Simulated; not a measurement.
# Mg2V4O8, PBE +U: a self-consistent calculation at fixed positions

Program: an electronic-structure code (development build), plane waves with its own PAW datasets. The cell matches entry 9012338 of the Crystallography Open Database, at 0.967 times its volume per atom.

## Input

Lengths are in Å, energies in eV and positions fractional. Keys for the starting density, mixing and convergence are left out.

```yaml
crystal:
  lattice:
    - [0.0, 4.16266767, 4.16266767]
    - [4.16266767, 0.0, 4.16266767]
    - [4.16266767, 4.16266767, 0.0]
  atoms:
    - { symbol: Mg, position: [0.0, 0.0, 0.0] }
    - { symbol: Mg, position: [0.25, 0.25, 0.25] }
    - { symbol: V, position: [0.625, 0.625, 0.625], spin: 2.0 }
    - { symbol: V, position: [0.125, 0.625, 0.625], spin: 2.0 }
    - { symbol: V, position: [0.625, 0.625, 0.125], spin: 2.0 }
    - { symbol: V, position: [0.625, 0.125, 0.625], spin: 2.0 }
    - { symbol: O, position: [0.384, 0.384, 0.384] }
    - { symbol: O, position: [0.402, 0.866, 0.866] }
    - { symbol: O, position: [0.384, 0.384, 0.848] }
    - { symbol: O, position: [0.866, 0.402, 0.866] }
    - { symbol: O, position: [0.848, 0.384, 0.384] }
    - { symbol: O, position: [0.866, 0.866, 0.866] }
    - { symbol: O, position: [0.384, 0.848, 0.384] }
    - { symbol: O, position: [0.866, 0.866, 0.402] }
kpoints:
  mp_grid: { grid: [4, 4, 4], shift: [0.0, 0.0, 0.0] }
magnetization:
  spin_polarized: true
scf:
  occupations: { method: fermi_dirac }
  lower_state_search: full
hamiltonian:
  pseudopotentials: { kind: paw }
  xc: pbe
  hubbard:
    projectors: all-electron-ortho-atomic
    sites: [{ species: V, l: d, u_eff: 5.52 }]
basis:
  ecutwfc: 420
```

## Result

- Free energy: -20037.0372 eV per cell, -1431.2169 eV per atom (its zero depends on the PAW datasets)
- Energy extrapolated to zero smearing: -20037.0372 eV per cell
- Valence electrons: 120
- k-points at the start of the run: 36 (the crystal's symmetry wasn't imposed)
- Spin: collinear
- Total spin moment of the cell: about 0.0 μB

Electrons near each atom are the smooth valence density's integral over a sphere (radii in Å: Mg 1.40, V 1.40, O 0.95). The spheres may overlap, only waves up to 11 Å⁻¹ are summed, and the values aren't ionic charges. The spin moments are the program's own, from other spheres that don't overlap.

| Atom | Electrons | Spin moment, μB |
|---|---|---|
| Mg 1 | 10.05 | 0.00 |
| Mg 2 | 10.05 | 0.00 |
| V 3 | 12.86 | -1.55 |
| V 4 | 12.85 | -1.54 |
| V 5 | 12.86 | 1.55 |
| V 6 | 12.85 | 1.55 |
| O 7 | 5.84 | 0.01 |
| O 8 | 5.84 | -0.01 |
| O 9 | 5.84 | 0.00 |
| O 10 | 5.84 | 0.01 |
| O 11 | 5.84 | -0.01 |
| O 12 | 5.84 | 0.01 |
| O 13 | 5.84 | 0.01 |
| O 14 | 5.84 | 0.00 |

Long-wave Fourier components of the smooth valence density, as its integral over the cell times exp(-iG·r), in electrons:

| h k l | d, Å | Re | Im |
|---|---|---|---|
| 0 0 1 | 4.807 | -9.08 | 9.08 |
| 0 1 0 | 4.807 | -9.06 | 9.06 |
| 1 0 0 | 4.807 | -9.06 | 9.06 |
| 1 1 1 | 4.807 | -9.09 | -9.09 |
| 0 1 -1 | 2.943 | 14.7 | 0.00 |
| 1 0 -1 | 2.943 | 14.6 | 0.00 |
| 1 1 2 | 2.943 | 14.6 | 0.00 |
| 1 2 1 | 2.943 | 14.6 | 0.00 |
| 1 -1 0 | 2.943 | 14.7 | 0.00 |
| 2 1 1 | 2.943 | 14.7 | 0.00 |
| 0 1 2 | 2.510 | 16.1 | 16.1 |
| 0 2 1 | 2.510 | 16.0 | 16.0 |
| 1 0 2 | 2.510 | 16.1 | 16.1 |
| 1 1 -1 | 2.510 | 16.1 | -16.1 |

This state isn't known to be the ground state.
